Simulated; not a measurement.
# N2F6H6Ga2, PBE: a self-consistent calculation at fixed positions

Program: an electronic-structure code (development build), plane waves with its own PAW datasets. The cell is strained, with displaced atoms. It was generated, and needn't be a real material.

## Input

Lengths are in Å, energies in eV and positions fractional. Keys for the starting density, mixing and convergence are left out.

```yaml
crystal:
  lattice:
    - [-5.561635, 0.066473, -0.076764]
    - [0.066473, -5.602392, 0.076634]
    - [0.036296, 2.73178, 5.115887]
  atoms:
    - { symbol: "N", position: [0.766079, 0.345637, 0.184484] }
    - { symbol: "N", position: [0.235274, 0.83767, 0.186142] }
    - { symbol: F, position: [0.72184, 0.956667, 0.414544] }
    - { symbol: F, position: [0.276826, 0.460524, 0.420342] }
    - { symbol: F, position: [0.501624, 0.403961, 0.807301] }
    - { symbol: F, position: [0.499329, 0.90978, 0.815713] }
    - { symbol: H, position: [0.717184, 0.548965, 0.274402] }
    - { symbol: H, position: [0.28282, 0.729595, 0.274992] }
    - { symbol: H, position: [0.279943, 0.052922, 0.271846] }
    - { symbol: H, position: [0.714534, 0.225703, 0.269908] }
    - { symbol: Ga, position: [0.749602, 0.152495, 0.802143] }
    - { symbol: Ga, position: [0.249571, 0.651601, 0.804692] }
    - { symbol: H, position: [0.93374, 0.36621, 0.238111] }
    - { symbol: H, position: [0.060749, 0.867309, 0.234055] }
    - { symbol: F, position: [0.995948, 0.38845, 0.769821] }
    - { symbol: F, position: [0.995371, 0.890198, 0.776984] }
kpoints:
  mp_grid: { grid: [3, 4, 4], shift: [0.0, 0.5, 0.0] }
magnetization:
  spin_polarized: false
scf:
  occupations: { method: fermi_dirac }
  lower_state_search: "off"
hamiltonian:
  pseudopotentials: { kind: paw }
  xc: pbe
basis:
  ecutwfc: 420
```

## Result

- Free energy: -13286.7512 eV per cell, -830.4220 eV per atom (its zero depends on the PAW datasets)
- Energy extrapolated to zero smearing: -13286.7512 eV per cell
- Valence electrons: 84
- k-points at the start of the run: 24
- Spin: not polarised

Electrons near each atom are the smooth valence density's integral over a sphere (radii in Å: N 1.02, F 0.96, H 0.66, Ga 1.40). The spheres may overlap, only waves up to 11 Å⁻¹ are summed, and the values aren't ionic charges.

| Atom | Electrons |
|---|---|
| N 1 | 5.53 |
| N 2 | 5.49 |
| F 3 | 6.68 |
| F 4 | 6.68 |
| F 5 | 6.73 |
| F 6 | 6.74 |
| H 7 | 0.86 |
| H 8 | 0.98 |
| H 9 | 0.81 |
| H 10 | 0.90 |
| Ga 11 | 12.62 |
| Ga 12 | 12.55 |
| H 13 | 1.07 |
| H 14 | 0.98 |
| F 15 | 6.74 |
| F 16 | 6.73 |

Long-wave Fourier components of the smooth valence density, as its integral over the cell times exp(-iG·r), in electrons:

| h k l | d, Å | Re | Im |
|---|---|---|---|
| 1 0 0 | 5.559 | -0.65 | 0.42 |
| 0 0 1 | 5.151 | 5.90 | 26.5 |
| 0 1 0 | 4.976 | -0.09 | -0.04 |
| 0 1 -1 | 4.866 | -0.14 | 0.31 |
| 1 0 -1 | 3.830 | -0.27 | -0.35 |
| 1 -1 0 | 3.771 | -21.1 | 17.0 |
| 1 0 1 | 3.729 | -0.71 | 0.50 |
| 1 -1 1 | 3.675 | -20.4 | -17.2 |
| 1 1 -1 | 3.648 | 20.7 | -17.0 |
| 1 1 0 | 3.647 | 20.5 | 17.1 |
| 0 1 1 | 2.963 | 0.97 | 0.23 |
| 0 1 -2 | 2.893 | 0.68 | -0.35 |
| 0 2 -1 | 2.800 | -13.6 | -0.58 |
| 2 0 0 | 2.780 | -13.6 | 0.39 |

This state isn't known to be the ground state.
